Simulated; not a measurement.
# La3Mg3Pd3, a composed functional: a self-consistent calculation at fixed positions

Program: an electronic-structure code (development build), plane waves with its own PAW datasets. The cell is a slab in vacuum. It was generated, and needn't be a real material.

## Input

Lengths are in Å, energies in eV and positions fractional. Keys for the starting density, mixing and convergence are left out.

```yaml
crystal:
  lattice:
    - [4.41397, 0.0, 0.0]
    - [0.049593, -7.221507, 0.0]
    - [0.0, 0.0, 21.7138014]
  atoms:
    - { symbol: La, position: [0.011567, 0.137142, 0.60553555] }
    - { symbol: La, position: [0.002543, 0.777416, 0.48530602] }
    - { symbol: La, position: [0.999494, 0.276849, 0.44212556] }
    - { symbol: Mg, position: [0.508363, 0.803005, 0.60752014] }
    - { symbol: Mg, position: [0.48951, 0.937116, 0.3914561] }
    - { symbol: Mg, position: [0.499269, 0.442355, 0.53308346] }
    - { symbol: Pd, position: [0.002088, 0.571314, 0.6085439] }
    - { symbol: Pd, position: [0.498326, 0.550339, 0.41619609] }
    - { symbol: Pd, position: [0.51785, 0.055026, 0.50997272] }
kpoints:
  mp_grid: { grid: [4, 3, 1], shift: [0.5, 0.0, 0.0] }
magnetization:
  spin_polarized: false
scf:
  occupations: { method: fermi_dirac }
  lower_state_search: "off"
hamiltonian:
  pseudopotentials: { kind: paw }
  xc: { exchange: rpbe, correlation: pbe }
efield:
  axis: 3
  dipole_correction: true
  amplitude: 0.29
basis:
  ecutwfc: 420
```

## Result

- Free energy: -45502.7393 eV per cell, -5055.8599 eV per atom (its zero depends on the PAW datasets)
- Energy extrapolated to zero smearing: -45502.5894 eV per cell
- Valence electrons: 117
- k-points at the start of the run: 6
- Spin: not polarised

Electrons near each atom are the smooth valence density's integral over a sphere (radii in Å: La 1.40, Mg 1.40, Pd 1.40). The spheres may overlap, only waves up to 11 Å⁻¹ are summed, and the values aren't ionic charges.

| Atom | Electrons |
|---|---|
| La 1 | 8.21 |
| La 2 | 8.28 |
| La 3 | 8.26 |
| Mg 4 | 8.98 |
| Mg 5 | 8.90 |
| Mg 6 | 9.07 |
| Pd 7 | 17.18 |
| Pd 8 | 17.27 |
| Pd 9 | 17.39 |

Long-wave Fourier components of the smooth valence density, as the integral over the cell of the density times exp(-iG·r), in electrons:

| h k l | d, Å | Re | Im |
|---|---|---|---|
| 0 0 1 | 21.714 | -101 | 7.09 |
| 0 0 2 | 10.857 | 62.2 | -9.13 |
| 0 0 3 | 7.238 | -17.2 | 4.67 |
| 0 1 0 | 7.221 | -6.56 | 9.14 |
| 0 1 1 | 6.853 | 2.18 | -7.97 |
| 0 1 -1 | 6.853 | 6.89 | -4.16 |
| 0 1 2 | 6.013 | 4.19 | 0.20 |
| 0 1 -2 | 6.013 | -2.33 | -3.39 |
| 0 0 4 | 5.428 | -15.6 | 3.26 |
| 0 1 3 | 5.112 | -10.2 | 11.0 |
| 0 1 -3 | 5.112 | -6.15 | 9.09 |
| 1 0 0 | 4.414 | -19.5 | 0.59 |
| 0 0 5 | 4.343 | 26.8 | -9.35 |
| 0 1 4 | 4.339 | 13.9 | -20.4 |

This state isn't known to be the ground state.
